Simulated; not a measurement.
# O4Cl2Cd2Tl2, PBE: a self-consistent calculation at fixed positions

Program: an electronic-structure code (development build), plane waves with its own PAW datasets. The cell is a known structure type with other elements put in, at an estimated volume. It was generated, and needn't be a real material.

## Input

Lengths are in Å, energies in eV and positions fractional. Keys for the starting density, mixing and convergence are left out.

```yaml
crystal:
  lattice:
    - [7.512065, 0.0, 0.0]
    - [0.0, 4.098381, 0.0]
    - [-1.198972, 0.0, 5.877881]
  atoms:
    - { symbol: O, position: [0.864, 0.25, 0.513] }
    - { symbol: O, position: [0.136, 0.75, 0.487] }
    - { symbol: O, position: [0.4, 0.25, 0.555] }
    - { symbol: O, position: [0.6, 0.75, 0.445] }
    - { symbol: Cl, position: [0.8182, 0.75, 0.036] }
    - { symbol: Cl, position: [0.1818, 0.25, 0.964] }
    - { symbol: Cd, position: [0.9092, 0.75, 0.6637] }
    - { symbol: Cd, position: [0.0908, 0.25, 0.3363] }
    - { symbol: Tl, position: [0.5954, 0.25, 0.3101] }
    - { symbol: Tl, position: [0.4046, 0.75, 0.6899] }
kpoints:
  mp_grid: { grid: [3, 5, 3], shift: [0.0, 0.5, 0.0] }
magnetization:
  spin_polarized: false
scf:
  occupations: { method: fermi_dirac }
  lower_state_search: "off"
hamiltonian:
  pseudopotentials: { kind: paw }
  xc: pbe
basis:
  ecutwfc: 420
```

## Result

- Free energy: -43822.2097 eV per cell, -4382.2210 eV per atom (its zero depends on the PAW datasets)
- Energy extrapolated to zero smearing: -43822.1760 eV per cell
- Valence electrons: 104
- k-points at the start of the run: 15
- Spin: not polarised

Electrons near each atom are the smooth valence density's integral over a sphere (radii in Å: O 0.95, Cl 1.28, Cd 1.40, Tl 1.40). The spheres may overlap, only waves up to 11 Å⁻¹ are summed, and the values aren't ionic charges.

| Atom | Electrons |
|---|---|
| O 1 | 5.63 |
| O 2 | 5.63 |
| O 3 | 5.58 |
| O 4 | 5.58 |
| Cl 5 | 6.18 |
| Cl 6 | 6.18 |
| Cd 7 | 18.77 |
| Cd 8 | 18.77 |
| Tl 9 | 11.28 |
| Tl 10 | 11.28 |

Long-wave Fourier components of the smooth valence density, as its integral over the cell times exp(-iG·r), in electrons:

| h k l | d, Å | Re | Im |
|---|---|---|---|
| 1 0 0 | 7.361 | 15.8 | 0.00 |
| 0 0 1 | 5.878 | -36.5 | 0.00 |
| 1 0 -1 | 5.119 | -1.53 | 0.00 |
| 1 0 1 | 4.202 | -5.15 | 0.00 |
| 2 0 0 | 3.680 | 14.3 | 0.00 |
| 1 1 0 | 3.581 | -13.2 | 0.00 |
| 1 -1 0 | 3.581 | 13.2 | 0.00 |
| 2 0 -1 | 3.444 | 23.5 | 0.00 |
| 0 1 1 | 3.362 | -33.1 | 0.00 |
| 0 1 -1 | 3.362 | 33.1 | 0.00 |
| 1 1 -1 | 3.199 | 6.41 | 0.00 |
| 1 -1 -1 | 3.199 | -6.41 | 0.00 |
| 1 0 -2 | 2.939 | -7.39 | 0.00 |
| 0 0 2 | 2.939 | -0.65 | 0.00 |

This state isn't known to be the ground state.
